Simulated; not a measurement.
# Cs4Si2As4, HSE06: a self-consistent calculation at fixed positions

Program: an electronic-structure code (development build), plane waves with its own PAW datasets. The cell is strained, with displaced atoms. It was generated, and needn't be a real material.

## Input

Lengths are in Å, energies in eV and positions fractional. Keys for the starting density, mixing and convergence are left out.

```yaml
crystal:
  lattice:
    - [0.008577, -0.014332, 6.404762]
    - [7.144837, -3.788192, 3.220467]
    - [7.127739, 3.771957, -3.201196]
  atoms:
    - { symbol: Cs, position: [0.32425, 0.013592, 0.687719] }
    - { symbol: Cs, position: [0.631223, 0.984653, 0.298033] }
    - { symbol: Cs, position: [0.139304, 0.699172, 0.008304] }
    - { symbol: Cs, position: [0.836735, 0.31333, 0.960805] }
    - { symbol: Si, position: [0.279043, 0.460015, 0.527515] }
    - { symbol: Si, position: [0.750724, 0.511849, 0.496679] }
    - { symbol: As, position: [0.311809, 0.772495, 0.390219] }
    - { symbol: As, position: [0.647166, 0.262959, 0.577951] }
    - { symbol: As, position: [0.141682, 0.432612, 0.7521] }
    - { symbol: As, position: [0.840217, 0.566632, 0.237034] }
kpoints:
  mp_grid: { grid: [2, 2, 2], shift: [0, 0, 0] }
magnetization:
  spin_polarized: false
scf:
  occupations: { method: fermi_dirac, width: 0.0205 }
hamiltonian:
  pseudopotentials: { kind: paw }
  xc: hse06
basis:
  ecutwfc: 420
```

## Result

The hybrid ran on the mesh above. Its free energy and density were then corrected to a 4×3×3 mesh, by adding the change that a PBE run showed between the two meshes.

- Free energy: -43408.4461 eV per cell, -4340.8446 eV per atom (its zero depends on the PAW datasets)
- Valence electrons: 104
- k-points at the start of the run: 8
- Spin: not polarised

Electrons near each atom are the smooth valence density's integral over a sphere (radii in Å: Cs 1.40, Si 1.40, As 1.40). The spheres may overlap, only waves up to 11 Å⁻¹ are summed, and the values aren't ionic charges.

| Atom | Electrons |
|---|---|
| Cs 1 | 6.71 |
| Cs 2 | 6.71 |
| Cs 3 | 6.70 |
| Cs 4 | 6.72 |
| Si 5 | 3.58 |
| Si 6 | 3.48 |
| As 7 | 14.08 |
| As 8 | 14.40 |
| As 9 | 14.25 |
| As 10 | 14.08 |

Long-wave Fourier components of the smooth valence density, as its integral over the cell times exp(-iG·r), in electrons:

| h k l | d, Å | Re | Im |
|---|---|---|---|
| 0 1 1 | 7.136 | 24.8 | -0.09 |
| 0 1 0 | 6.677 | -21.4 | -0.37 |
| 0 0 1 | 6.665 | -18.7 | -0.74 |
| 1 1 0 | 5.849 | -1.63 | -1.96 |
| 1 0 -1 | 5.838 | 4.55 | -0.65 |
| 1 1 -1 | 4.894 | 1.07 | 0.36 |
| 1 0 0 | 4.872 | 2.15 | -1.16 |
| 1 2 0 | 4.043 | 21.8 | -0.67 |
| 1 0 -2 | 4.029 | -22.6 | 1.41 |
| 0 2 1 | 4.029 | -9.45 | -3.76 |
| 1 1 1 | 4.025 | -21.8 | -1.46 |
| 1 -1 -1 | 4.023 | 19.1 | 1.41 |
| 0 1 2 | 4.020 | -10.9 | -0.89 |
| 1 2 1 | 3.824 | 2.95 | 1.21 |

This state isn't known to be the ground state.
